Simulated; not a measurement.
# BaSb2Au2, PBE: a self-consistent calculation at fixed positions

Program: an electronic-structure code (development build), plane waves with its own PAW datasets. The cell is a known structure type with other elements put in, then strained and with its atoms displaced. It was generated, and needn't be a real material.

## Input

Lengths are in Å, energies in eV and positions fractional. Keys for the starting density, mixing and convergence are left out.

```yaml
crystal:
  lattice:
    - [-0.034633, 4.544191, -0.032158]
    - [4.508967, -0.034633, -0.028561]
    - [2.271378, 2.293299, -5.610097]
  atoms:
    - { symbol: Ba, position: [0.047284, 0.977541, 0.000481] }
    - { symbol: Sb, position: [0.43334, 0.484618, 0.188306] }
    - { symbol: Sb, position: [0.616251, 0.592921, 0.782175] }
    - { symbol: Au, position: [0.736598, 0.241229, 0.461216] }
    - { symbol: Au, position: [0.251798, 0.697716, 0.516916] }
kpoints:
  mp_grid: { grid: [4, 4, 3], shift: [0.5, 0.0, 0.5] }
magnetization:
  spin_polarized: false
scf:
  occupations: { method: fermi_dirac }
  lower_state_search: "off"
hamiltonian:
  pseudopotentials: { kind: paw }
  xc: pbe
basis:
  ecutwfc: 420
```

## Result

- Free energy: -45216.4010 eV per cell, -9043.2802 eV per atom (its zero depends on the PAW datasets)
- Energy extrapolated to zero smearing: -45216.3822 eV per cell
- Valence electrons: 78
- k-points at the start of the run: 24
- Spin: not polarised

Electrons near each atom are the smooth valence density's integral over a sphere (radii in Å: Ba 1.40, Sb 1.40, Au 1.40). The spheres may overlap, only waves up to 11 Å⁻¹ are summed, and the values aren't ionic charges.

| Atom | Electrons |
|---|---|
| Ba 1 | 7.52 |
| Sb 2 | 13.67 |
| Sb 3 | 13.54 |
| Au 4 | 17.92 |
| Au 5 | 18.00 |

Long-wave Fourier components of the smooth valence density, as its integral over the cell times exp(-iG·r), in electrons:

| h k l | d, Å | Re | Im |
|---|---|---|---|
| 0 0 1 | 5.579 | -17.9 | -1.58 |
| 1 0 1 | 4.229 | -5.26 | 0.10 |
| 0 1 1 | 4.199 | -8.67 | 2.48 |
| 1 0 0 | 4.187 | -14.6 | 1.20 |
| 0 1 0 | 4.162 | -18.8 | 5.04 |
| 1 -1 0 | 3.225 | -2.50 | 3.76 |
| 1 1 1 | 3.176 | -3.17 | -13.0 |
| 1 0 2 | 2.898 | 1.11 | -2.28 |
| 0 1 2 | 2.887 | 17.9 | 1.43 |
| 1 0 -1 | 2.858 | 4.59 | -1.92 |
| 0 1 -1 | 2.851 | 10.5 | 1.08 |
| 1 -1 1 | 2.793 | 31.4 | -1.48 |
| 1 -1 -1 | 2.791 | 25.0 | -6.10 |
| 0 0 2 | 2.789 | 9.55 | 0.23 |

This state isn't known to be the ground state.
